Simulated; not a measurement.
# SrGaHSi, a composed functional: a self-consistent calculation at fixed positions

Program: an electronic-structure code (development build), plane waves with its own PAW datasets. The cell is strained, with displaced atoms. It was generated, and needn't be a real material.

## Input

Lengths are in Å, energies in eV and positions fractional. Keys for the starting density, mixing and convergence are left out.

```yaml
crystal:
  lattice:
    - [2.146737, 3.544702, -0.046472]
    - [-2.075612, 3.503638, -0.024909]
    - [-0.025756, -0.049226, 4.93072]
  atoms:
    - { symbol: Sr, position: [0.003759, 0.030893, 0.041472] }
    - { symbol: Ga, position: [0.64743, 0.695528, 0.57214] }
    - { symbol: H, position: [0.648836, 0.661081, 0.941205] }
    - { symbol: Si, position: [0.31612, 0.350182, 0.466432] }
kpoints:
  mp_grid: { grid: [5, 5, 4], shift: [0.5, 0.0, 0.5] }
magnetization:
  spin_polarized: false
scf:
  occupations: { method: fermi_dirac, width: 0.0157 }
  lower_state_search: "off"
hamiltonian:
  pseudopotentials: { kind: paw }
  xc:
    exchange: { pbe: { weight: 1.0, kappa: 1.231, mu: 0.1652 } }
    correlation: pbe
basis:
  ecutwfc: 420
```

## Result

- Free energy: -7919.5259 eV per cell, -1979.8815 eV per atom (its zero depends on the PAW datasets)
- Energy extrapolated to zero smearing: -7919.5259 eV per cell
- Valence electrons: 28
- k-points at the start of the run: 50
- Spin: not polarised

Electrons near each atom are the smooth valence density's integral over a sphere (radii in Å: Sr 1.40, Ga 1.40, H 0.66, Si 1.40). The spheres may overlap, only waves up to 11 Å⁻¹ are summed, and the values aren't ionic charges.

| Atom | Electrons |
|---|---|
| Sr 1 | 8.06 |
| Ga 2 | 12.24 |
| H 3 | 0.66 |
| Si 4 | 3.38 |

Long-wave Fourier components of the smooth valence density, as its integral over the cell times exp(-iG·r), in electrons:

| h k l | d, Å | Re | Im |
|---|---|---|---|
| 0 0 1 | 4.930 | -4.78 | 2.79 |
| 1 0 0 | 3.653 | -1.55 | 6.87 |
| 0 1 0 | 3.590 | 0.68 | 7.55 |
| 1 1 0 | 3.523 | -1.22 | -8.71 |
| 1 0 -1 | 2.962 | 12.9 | -1.51 |
| 1 0 1 | 2.909 | 5.53 | -8.65 |
| 0 1 -1 | 2.905 | 11.4 | -4.62 |
| 0 1 1 | 2.900 | 2.79 | -9.46 |
| 1 1 -1 | 2.894 | 5.38 | 7.55 |
| 1 1 1 | 2.840 | 12.0 | 1.17 |
| 0 0 2 | 2.465 | 8.87 | -7.51 |
| 1 -1 0 | 2.111 | 10.0 | 2.64 |
| 2 1 0 | 2.070 | 10.0 | -0.03 |
| 1 0 -2 | 2.062 | -4.86 | 1.86 |

This state isn't known to be the ground state.
